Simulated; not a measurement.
# Ru2Os2, LDA: a self-consistent calculation at fixed positions

Program: an electronic-structure code (development build), plane waves with its own PAW datasets. The cell is a known structure type with other elements put in, at an estimated volume. It was generated, and needn't be a real material.

## Input

Lengths are in Å, energies in eV and positions fractional. Keys for the starting density, mixing and convergence are left out.

```yaml
crystal:
  lattice:
    - [1.65402222, 2.86484831, 0.0]
    - [-1.65402222, 2.86484831, 0.0]
    - [0.0, 0.0, 4.83127337]
  atoms:
    - { symbol: Ru, position: [0.0, 0.0, 0.0] }
    - { symbol: Ru, position: [0.0, 0.0, 0.5] }
    - { symbol: Os, position: [0.33333, 0.33334, 0.25] }
    - { symbol: Os, position: [0.66666, 0.66667, 0.75] }
kpoints:
  mp_grid: { grid: [6, 6, 4], shift: [0.0, 0.0, 0.5] }
magnetization:
  spin_polarized: false
scf:
  occupations: { method: fermi_dirac }
  lower_state_search: "off"
hamiltonian:
  pseudopotentials: { kind: paw }
  xc: lda
basis:
  ecutwfc: 420
```

## Result

- Free energy: -33741.0386 eV per cell, -8435.2597 eV per atom (its zero depends on the PAW datasets)
- Energy extrapolated to zero smearing: -33740.9731 eV per cell
- Valence electrons: 64
- k-points at the start of the run: 14
- Spin: not polarised

Electrons near each atom are the smooth valence density's integral over a sphere (radii in Å: Ru 1.40, Os 1.40). The spheres may overlap, only waves up to 11 Å⁻¹ are summed, and the values aren't ionic charges.

| Atom | Electrons |
|---|---|
| Ru 1 | 17.39 |
| Ru 2 | 17.39 |
| Os 3 | 16.47 |
| Os 4 | 16.47 |

Long-wave Fourier components of the smooth valence density, as its integral over the cell times exp(-iG·r), in electrons:

| h k l | d, Å | Re | Im |
|---|---|---|---|
| 1 1 0 | 2.865 | 9.85 | 0.00 |
| 0 1 0 | 2.865 | 9.85 | 0.00 |
| 1 0 0 | 2.865 | 9.85 | 0.00 |
| 1 1 1 | 2.464 | 12.6 | 0.00 |
| 1 1 -1 | 2.464 | -12.6 | 0.00 |
| 0 1 1 | 2.464 | -12.6 | 0.00 |
| 0 1 -1 | 2.464 | 12.6 | 0.00 |
| 1 0 1 | 2.464 | -12.6 | 0.00 |
| 1 0 -1 | 2.464 | 12.6 | 0.00 |
| 0 0 2 | 2.416 | 1.35 | 0.00 |
| 1 1 2 | 1.847 | 14.4 | 0.00 |
| 1 1 -2 | 1.847 | 14.4 | 0.00 |
| 0 1 2 | 1.847 | 14.4 | 0.00 |
| 0 1 -2 | 1.847 | 14.4 | 0.00 |

This state isn't known to be the ground state.
